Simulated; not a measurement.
# GaNi2Zr, PBE: a self-consistent calculation at fixed positions

Program: an electronic-structure code (development build), plane waves with its own PAW datasets. The cell is a known structure type with other elements put in, then strained and with its atoms displaced. It was generated, and needn't be a real material.

## Input

Lengths are in Å, energies in eV and positions fractional. Keys for the starting density, mixing and convergence are left out.

```yaml
crystal:
  lattice:
    - [-0.068892, 2.909667, 2.91458]
    - [2.907008, 0.003228, 2.842461]
    - [3.083236, 3.013776, -0.173]
  atoms:
    - { symbol: Ga, position: [0.934535, 0.067558, 0.999245] }
    - { symbol: Ni, position: [0.243668, 0.28143, 0.163681] }
    - { symbol: Ni, position: [0.782961, 0.783407, 0.720377] }
    - { symbol: Zr, position: [0.433867, 0.474339, 0.531312] }
kpoints:
  mp_grid: { grid: [5, 5, 5], shift: [0.0, 0.5, 0.0] }
magnetization:
  spin_polarized: false
scf:
  occupations: { method: fermi_dirac }
  lower_state_search: "off"
hamiltonian:
  pseudopotentials: { kind: paw }
  xc: pbe
basis:
  ecutwfc: 420
```

## Result

- Free energy: -19646.9744 eV per cell, -4911.7436 eV per atom (its zero depends on the PAW datasets)
- Energy extrapolated to zero smearing: -19646.9349 eV per cell
- Valence electrons: 61
- k-points at the start of the run: 63
- Spin: not polarised

Electrons near each atom are the smooth valence density's integral over a sphere (radii in Å: Ga 1.40, Ni 1.38, Zr 1.40). The spheres may overlap, only waves up to 11 Å⁻¹ are summed, and the values aren't ionic charges.

| Atom | Electrons |
|---|---|
| Ga 1 | 12.59 |
| Ni 2 | 18.15 |
| Ni 3 | 18.17 |
| Zr 4 | 10.55 |

Long-wave Fourier components of the smooth valence density, as the integral over the cell of the density times exp(-iG·r), in electrons:

| h k l | d, Å | Re | Im |
|---|---|---|---|
| 0 0 1 | 3.619 | 7.81 | 3.35 |
| 1 0 0 | 3.455 | 6.21 | 0.80 |
| 1 1 1 | 3.351 | -5.29 | -3.25 |
| 0 1 0 | 3.349 | 2.34 | -5.11 |
| 0 1 1 | 3.021 | -12.2 | -8.30 |
| 1 0 1 | 2.958 | -10.9 | -2.24 |
| 1 1 0 | 2.957 | -11.8 | 10.7 |
| 1 0 -1 | 2.204 | 30.2 | -4.73 |
| 1 1 2 | 2.150 | 28.6 | 9.01 |
| 0 1 -1 | 2.125 | 28.1 | -13.4 |
| 1 -1 0 | 2.078 | 29.3 | 8.68 |
| 2 1 1 | 2.058 | 28.3 | 5.00 |
| 1 2 1 | 2.032 | 29.1 | -3.80 |
| 0 1 2 | 1.881 | -2.75 | -5.59 |

This state isn't known to be the ground state. Spin polarisation was switched off, and a magnetic state may lie much lower.
